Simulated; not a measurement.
# Ni2HoSi2, PBE: a self-consistent calculation at fixed positions

Program: an electronic-structure code (development build), plane waves with its own PAW datasets. The cell is strained, with displaced atoms. It was generated, and needn't be a real material.

## Input

Lengths are in Å, energies in eV and positions fractional. Keys for the starting density, mixing and convergence are left out.

```yaml
crystal:
  lattice:
    - [-0.001298, 4.001939, 0.036346]
    - [3.995997, -0.001298, -0.052926]
    - [2.06137, 1.956356, -4.822511]
  atoms:
    - { symbol: Ni, position: [0.761397, 0.273612, 0.51361] }
    - { symbol: Ni, position: [0.241043, 0.756047, 0.4677] }
    - { symbol: Ho, position: [0.985495, 0.010793, 0.027629] }
    - { symbol: Si, position: [0.365024, 0.394674, 0.215305] }
    - { symbol: Si, position: [0.669225, 0.632012, 0.75644] }
kpoints:
  mp_grid: { grid: [5, 5, 4], shift: [0.0, 0.0, 0.5] }
magnetization:
  spin_polarized: false
scf:
  occupations: { method: fermi_dirac }
  lower_state_search: "off"
hamiltonian:
  pseudopotentials: { kind: paw }
  xc: pbe
basis:
  ecutwfc: 420
```

## Result

- Free energy: -24271.2729 eV per cell, -4854.2546 eV per atom (its zero depends on the PAW datasets)
- Energy extrapolated to zero smearing: -24270.9071 eV per cell
- Valence electrons: 65
- k-points at the start of the run: 50
- Spin: not polarised

Electrons near each atom are the smooth valence density's integral over a sphere (radii in Å: Ni 1.38, Ho 1.40, Si 1.40). The spheres may overlap, only waves up to 11 Å⁻¹ are summed, and the values aren't ionic charges.

| Atom | Electrons |
|---|---|
| Ni 1 | 17.82 |
| Ni 2 | 17.87 |
| Ho 3 | 19.01 |
| Si 4 | 3.76 |
| Si 5 | 3.78 |

Long-wave Fourier components of the smooth valence density, as the integral over the cell of the density times exp(-iG·r), in electrons:

| h k l | d, Å | Re | Im |
|---|---|---|---|
| 0 0 1 | 4.812 | -14.0 | -4.80 |
| 0 1 1 | 3.725 | 18.2 | -3.93 |
| 1 0 0 | 3.719 | 15.3 | 1.61 |
| 1 0 1 | 3.671 | 6.03 | -1.52 |
| 0 1 0 | 3.655 | 11.1 | -0.69 |
| 1 -1 0 | 2.828 | -11.8 | -0.27 |
| 1 1 1 | 2.827 | -10.9 | -1.05 |
| 0 1 2 | 2.534 | 3.09 | -4.96 |
| 1 0 -1 | 2.526 | 14.3 | 2.82 |
| 1 0 2 | 2.481 | 20.1 | -2.00 |
| 1 -1 -1 | 2.472 | 35.1 | 4.48 |
| 0 1 -1 | 2.470 | 9.95 | 1.47 |
| 1 1 2 | 2.444 | 33.6 | -3.29 |
| 1 1 0 | 2.431 | 35.2 | -2.13 |

This state isn't known to be the ground state. Spin polarisation was switched off, and a magnetic state may lie much lower.
